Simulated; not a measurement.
# Zn2Si2Sr2Y, a composed functional: a self-consistent calculation at fixed positions

Program: an electronic-structure code (development build), plane waves with its own PAW datasets. The cell is a crystal's, with a point defect. It was generated, and needn't be a real material.

## Input

Lengths are in Å, energies in eV and positions fractional. Keys for the starting density, mixing and convergence are left out.

```yaml
crystal:
  lattice:
    - [4.770601, 0.125344, 0.041253]
    - [0.125344, 4.816455, -0.073949]
    - [0.068561, -0.122901, 8.172003]
  atoms:
    - { symbol: Zn, position: [0.983647, 0.013883, 0.003121] }
    - { symbol: Zn, position: [0.538286, 0.467646, 0.995354] }
    - { symbol: Si, position: [0.002652, 0.419266, 0.653717] }
    - { symbol: Si, position: [0.453577, 0.017608, 0.337953] }
    - { symbol: Sr, position: [0.954109, 0.498339, 0.195128] }
    - { symbol: Sr, position: [0.455931, 0.02545, 0.785502] }
    - { symbol: "Y", position: [0.972823, 0.903155, 0.515411] }
kpoints:
  mp_grid: { grid: [4, 4, 3], shift: [0.5, 0.0, 0.0] }
magnetization:
  spin_polarized: false
scf:
  occupations: { method: gaussian, width: 0.2765 }
  lower_state_search: "off"
hamiltonian:
  pseudopotentials: { kind: paw }
  xc: { exchange: r2scan, correlation: pbe }
basis:
  ecutwfc: 500
```

## Result

- Free energy: -18894.0308 eV per cell, -2699.1473 eV per atom (its zero depends on the PAW datasets)
- Energy extrapolated to zero smearing: -18893.9561 eV per cell
- Valence electrons: 63
- k-points at the start of the run: 24
- Spin: not polarised

Electrons near each atom are the smooth valence density's integral over a sphere (radii in Å: Zn 1.40, Si 1.40, Sr 1.40, Y 1.40). The spheres may overlap, only waves up to 11 Å⁻¹ are summed, and the values aren't ionic charges.

| Atom | Electrons |
|---|---|
| Zn 1 | 11.12 |
| Zn 2 | 11.15 |
| Si 3 | 3.20 |
| Si 4 | 3.02 |
| Sr 5 | 8.14 |
| Sr 6 | 8.12 |
| Y 7 | 9.04 |

Long-wave Fourier components of the smooth valence density, as its integral over the cell times exp(-iG·r), in electrons:

| h k l | d, Å | Re | Im |
|---|---|---|---|
| 0 0 1 | 8.168 | 14.0 | 1.25 |
| 0 1 0 | 4.810 | 6.79 | -1.27 |
| 1 0 0 | 4.765 | 8.02 | 4.08 |
| 0 1 -1 | 4.202 | -7.68 | -15.1 |
| 1 0 1 | 4.149 | -3.45 | -5.02 |
| 0 1 1 | 4.089 | -5.08 | 2.19 |
| 0 0 2 | 4.084 | 14.3 | -2.57 |
| 1 0 -1 | 4.084 | -8.75 | 10.4 |
| 1 1 0 | 3.478 | 9.24 | 0.80 |
| 1 -1 0 | 3.299 | 10.1 | -7.96 |
| 1 1 -1 | 3.211 | 12.9 | -4.44 |
| 1 1 1 | 3.189 | 11.1 | -3.99 |
| 0 1 -2 | 3.162 | 3.35 | -4.04 |
| 1 0 2 | 3.129 | 7.95 | -4.80 |

This state isn't known to be the ground state.
